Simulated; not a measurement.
# MnCl2, r2SCAN: a self-consistent calculation at fixed positions

Program: an electronic-structure code (development build), plane waves with its own PAW datasets. The cell is a known structure type with other elements put in, at an estimated volume. It was generated, and needn't be a real material.

## Input

Lengths are in Å, energies in eV and positions fractional. Keys for the starting density, mixing and convergence are left out.

```yaml
crystal:
  lattice:
    - [3.710683, 0.0, 0.0]
    - [-1.855342, 3.213549, 0.0]
    - [0.0, 0.0, 6.012861]
  atoms:
    - { symbol: Mn, position: [0.0, 0.0, 0.0] }
    - { symbol: Cl, position: [0.33333, 0.66667, 0.25] }
    - { symbol: Cl, position: [0.66667, 0.33333, 0.75] }
kpoints:
  mp_grid: { grid: [6, 6, 3], shift: [0.0, 0.0, 0.0] }
magnetization:
  spin_polarized: false
scf:
  occupations: { method: fermi_dirac }
  lower_state_search: "off"
hamiltonian:
  pseudopotentials: { kind: paw }
  xc: r2scan
basis:
  ecutwfc: 500
```

## Result

- Free energy: -6071.8308 eV per cell, -2023.9436 eV per atom (its zero depends on the PAW datasets)
- Energy extrapolated to zero smearing: -6071.7220 eV per cell
- Valence electrons: 29
- k-points at the start of the run: 17
- Spin: not polarised

Electrons near each atom are the smooth valence density's integral over a sphere (radii in Å: Mn 1.40, Cl 1.28). The spheres may overlap, only waves up to 11 Å⁻¹ are summed, and the values aren't ionic charges.

| Atom | Electrons |
|---|---|
| Mn 1 | 13.84 |
| Cl 2 | 6.16 |
| Cl 3 | 6.16 |

Long-wave Fourier components of the smooth valence density, as the integral over the cell of the density times exp(-iG·r), in electrons:

| h k l | d, Å | Re | Im |
|---|---|---|---|
| 0 0 1 | 6.013 | 13.3 | 0.00 |
| 1 0 0 | 3.213 | 6.91 | 0.00 |
| 0 1 0 | 3.213 | 6.91 | 0.00 |
| 1 -1 0 | 3.213 | 6.91 | 0.00 |
| 0 0 2 | 3.006 | 3.39 | 0.00 |
| 0 1 1 | 2.834 | 15.4 | 0.00 |
| 0 1 -1 | 2.834 | 4.43 | 0.00 |
| 1 0 1 | 2.834 | 4.43 | 0.00 |
| 1 0 -1 | 2.834 | 15.4 | 0.00 |
| 1 -1 1 | 2.834 | 15.4 | 0.00 |
| 1 -1 -1 | 2.834 | 4.43 | 0.00 |
| 1 0 2 | 2.195 | 10.0 | 0.00 |
| 1 0 -2 | 2.195 | 10.1 | 0.00 |
| 0 1 2 | 2.195 | 10.1 | 0.00 |

This state isn't known to be the ground state. Spin polarisation was switched off, and a magnetic state may lie much lower.
